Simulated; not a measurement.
# F6KRb2Bi, Hartree-Fock: a self-consistent calculation at fixed positions

Program: an electronic-structure code (development build), plane waves with its own PAW datasets. The cell matches entry 1525837 of the Crystallography Open Database, at 0.977 times its volume per atom.

## Input

Lengths are in Å, energies in eV and positions fractional. Keys for the starting density, mixing and convergence are left out.

```yaml
crystal:
  lattice:
    - [0.0, 4.647561, 4.647561]
    - [4.647561, 0.0, 4.647561]
    - [4.647561, 4.647561, 0.0]
  atoms:
    - { symbol: F, position: [0.765, 0.235, 0.235] }
    - { symbol: F, position: [0.235, 0.765, 0.235] }
    - { symbol: F, position: [0.235, 0.765, 0.765] }
    - { symbol: F, position: [0.765, 0.235, 0.765] }
    - { symbol: F, position: [0.235, 0.235, 0.765] }
    - { symbol: F, position: [0.765, 0.765, 0.235] }
    - { symbol: K, position: [0.5, 0.5, 0.5] }
    - { symbol: Rb, position: [0.25, 0.25, 0.25] }
    - { symbol: Rb, position: [0.75, 0.75, 0.75] }
    - { symbol: Bi, position: [0.0, 0.0, 0.0] }
kpoints:
  mp_grid: { grid: [2, 2, 2], shift: [0, 0, 0] }
magnetization:
  spin_polarized: false
scf:
  occupations: { method: fermi_dirac }
hamiltonian:
  pseudopotentials: { kind: paw }
  xc: hf
basis:
  ecutwfc: 420
```

## Result

The hybrid ran on the mesh above. Its free energy and density were then corrected to a 4×4×4 mesh, by adding the change that a PBE run showed between the two meshes.

- Free energy: -25043.4111 eV per cell, -2504.3411 eV per atom (its zero depends on the PAW datasets)
- Valence electrons: 84
- k-points at the start of the run: 3
- Spin: not polarised

Electrons near each atom are the smooth valence density's integral over a sphere (radii in Å: F 0.96, K 1.40, Rb 1.40, Bi 1.40). The spheres may overlap, only waves up to 11 Å⁻¹ are summed, and the values aren't ionic charges.

| Atom | Electrons |
|---|---|
| F 1 | 6.84 |
| F 2 | 6.84 |
| F 3 | 6.84 |
| F 4 | 6.84 |
| F 5 | 6.84 |
| F 6 | 6.84 |
| K 7 | 7.94 |
| Rb 8 | 7.42 |
| Rb 9 | 7.42 |
| Bi 10 | 12.62 |

Long-wave Fourier components of the smooth valence density, as its integral over the cell times exp(-iG·r), in electrons:

| h k l | d, Å | Re | Im |
|---|---|---|---|
| 0 0 1 | 5.367 | 8.05 | 0.00 |
| 0 1 0 | 5.367 | 8.05 | 0.00 |
| 1 0 0 | 5.367 | 8.05 | 0.00 |
| 1 1 1 | 5.367 | 8.05 | 0.00 |
| 0 1 1 | 4.648 | 18.6 | 0.00 |
| 1 0 1 | 4.648 | 18.6 | 0.00 |
| 1 1 0 | 4.648 | 18.6 | 0.00 |
| 0 1 -1 | 3.286 | 11.9 | 0.00 |
| 1 0 -1 | 3.286 | 11.9 | 0.00 |
| 1 1 2 | 3.286 | 11.9 | 0.00 |
| 1 -1 0 | 3.286 | 11.9 | 0.00 |
| 1 2 1 | 3.286 | 11.9 | 0.00 |
| 2 1 1 | 3.286 | 11.9 | 0.00 |
| 0 1 2 | 2.803 | 1.57 | 0.00 |

This state isn't known to be the ground state.
